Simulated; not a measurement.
# Ni2Sn2Ba3, a composed functional: a self-consistent calculation at fixed positions

Program: an electronic-structure code (development build), plane waves with its own PAW datasets. The cell is a known structure type with other elements put in, then strained and with its atoms displaced. It was generated, and needn't be a real material.

## Input

Lengths are in Å, energies in eV and positions fractional. Keys for the starting density, mixing and convergence are left out.

```yaml
crystal:
  lattice:
    - [-0.00306, -0.012425, 5.081117]
    - [4.453693, 0.007369, -0.002688]
    - [2.244925, 10.06584, -2.566413]
  atoms:
    - { symbol: Ni, position: [0.471721, 0.076272, 0.86634] }
    - { symbol: Ni, position: [0.592127, 0.925527, 0.149108] }
    - { symbol: Sn, position: [0.373301, 0.638037, 0.726725] }
    - { symbol: Sn, position: [0.621781, 0.344718, 0.26192] }
    - { symbol: Ba, position: [0.018459, 0.541895, 0.990785] }
    - { symbol: Ba, position: [0.192398, 0.818145, 0.357411] }
    - { symbol: Ba, position: [0.787709, 0.203447, 0.626033] }
kpoints:
  mp_grid: { grid: [4, 4, 2], shift: [0.5, 0.5, 0.5] }
magnetization:
  spin_polarized: false
scf:
  occupations: { method: fermi_dirac }
  lower_state_search: "off"
hamiltonian:
  pseudopotentials: { kind: paw }
  xc: { exchange: { rpw86: 0.71, slater: 0.29 }, correlation: vwn5 }
basis:
  ecutwfc: 420
```

## Result

- Free energy: -41800.9577 eV per cell, -5971.5654 eV per atom (its zero depends on the PAW datasets)
- Energy extrapolated to zero smearing: -41800.8411 eV per cell
- Valence electrons: 94
- k-points at the start of the run: 16
- Spin: not polarised

Electrons near each atom are the smooth valence density's integral over a sphere (radii in Å: Ni 1.38, Sn 1.40, Ba 1.40). The spheres may overlap, only waves up to 11 Å⁻¹ are summed, and the values aren't ionic charges.

| Atom | Electrons |
|---|---|
| Ni 1 | 17.38 |
| Ni 2 | 17.51 |
| Sn 3 | 12.41 |
| Sn 4 | 12.47 |
| Ba 5 | 7.36 |
| Ba 6 | 7.40 |
| Ba 7 | 7.40 |

Long-wave Fourier components of the smooth valence density, as its integral over the cell times exp(-iG·r), in electrons:

| h k l | d, Å | Re | Im |
|---|---|---|---|
| 0 0 1 | 10.056 | 16.3 | -1.27 |
| 0 0 2 | 5.028 | -24.0 | -0.35 |
| 1 0 -1 | 4.932 | -29.0 | 3.54 |
| 1 0 0 | 4.921 | -35.4 | 5.26 |
| 0 1 1 | 4.351 | 12.9 | -1.90 |
| 0 1 0 | 4.345 | 13.5 | 0.38 |
| 1 0 -2 | 4.059 | 6.82 | -1.20 |
| 1 0 1 | 4.040 | 2.64 | 1.68 |
| 0 1 2 | 3.715 | 8.67 | 1.42 |
| 0 1 -1 | 3.704 | 9.54 | 3.12 |
| 0 0 3 | 3.352 | -8.50 | 6.11 |
| 1 -1 -1 | 3.351 | -6.48 | 3.12 |
| 1 1 0 | 3.347 | -5.82 | 8.60 |
| 1 -1 -2 | 3.185 | -26.2 | 1.63 |

This state isn't known to be the ground state.
